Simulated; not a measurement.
# Cu2As2Bi2, HSE06: a self-consistent calculation at fixed positions

Program: an electronic-structure code (development build), plane waves with its own PAW datasets. The cell is a known structure type with other elements put in, then strained and with its atoms displaced. It was generated, and needn't be a real material.

## Input

Lengths are in Å, energies in eV and positions fractional. Keys for the starting density, mixing and convergence are left out.

```yaml
crystal:
  lattice:
    - [4.39523, 0.008365, 0.072037]
    - [0.008365, 4.338197, 0.005955]
    - [0.113448, 0.009378, 6.785586]
  atoms:
    - { symbol: Cu, position: [0.999554, 0.022479, 0.981228] }
    - { symbol: Cu, position: [0.498409, 0.490193, 0.005951] }
    - { symbol: As, position: [0.52157, 0.013268, 0.667252] }
    - { symbol: As, position: [0.973289, 0.506777, 0.340241] }
    - { symbol: Bi, position: [0.517551, 0.982567, 0.261181] }
    - { symbol: Bi, position: [0.979041, 0.510516, 0.720472] }
kpoints:
  mp_grid: { grid: [3, 3, 2], shift: [0, 0, 0] }
magnetization:
  spin_polarized: false
scf:
  occupations: { method: fermi_dirac }
hamiltonian:
  pseudopotentials: { kind: paw }
  xc: hse06
basis:
  ecutwfc: 420
```

## Result

The hybrid ran on the mesh above. Its free energy and density were then corrected to a 4×4×3 mesh, by adding the change that a PBE run showed between the two meshes.

- Free energy: -47761.0390 eV per cell, -7960.1732 eV per atom (its zero depends on the PAW datasets)
- Valence electrons: 98
- k-points at the start of the run: 10
- Spin: not polarised

Electrons near each atom are the smooth valence density's integral over a sphere (radii in Å: Cu 1.40, As 1.40, Bi 1.40). The spheres may overlap, only waves up to 11 Å⁻¹ are summed, and the values aren't ionic charges.

| Atom | Electrons |
|---|---|
| Cu 1 | 18.31 |
| Cu 2 | 18.31 |
| As 3 | 13.89 |
| As 4 | 13.96 |
| Bi 5 | 12.84 |
| Bi 6 | 12.87 |

Long-wave Fourier components of the smooth valence density, as its integral over the cell times exp(-iG·r), in electrons:

| h k l | d, Å | Re | Im |
|---|---|---|---|
| 0 0 1 | 6.783 | 18.2 | 1.57 |
| 1 0 0 | 4.393 | -0.09 | 6.15 |
| 0 1 0 | 4.338 | -0.20 | -1.98 |
| 1 0 1 | 3.744 | -1.54 | -0.04 |
| 0 1 1 | 3.659 | 3.18 | -0.17 |
| 0 1 -1 | 3.650 | -0.54 | -6.16 |
| 1 0 -1 | 3.633 | -1.64 | -4.12 |
| 0 0 2 | 3.391 | 3.08 | 0.95 |
| 1 1 0 | 3.093 | -6.93 | -0.57 |
| 1 -1 0 | 3.081 | -6.62 | -0.06 |
| 1 1 1 | 2.841 | 37.8 | -0.10 |
| 1 -1 1 | 2.828 | 40.4 | 3.08 |
| 1 1 -1 | 2.788 | 41.5 | -2.36 |
| 1 -1 -1 | 2.783 | 38.8 | 1.47 |

This state isn't known to be the ground state.
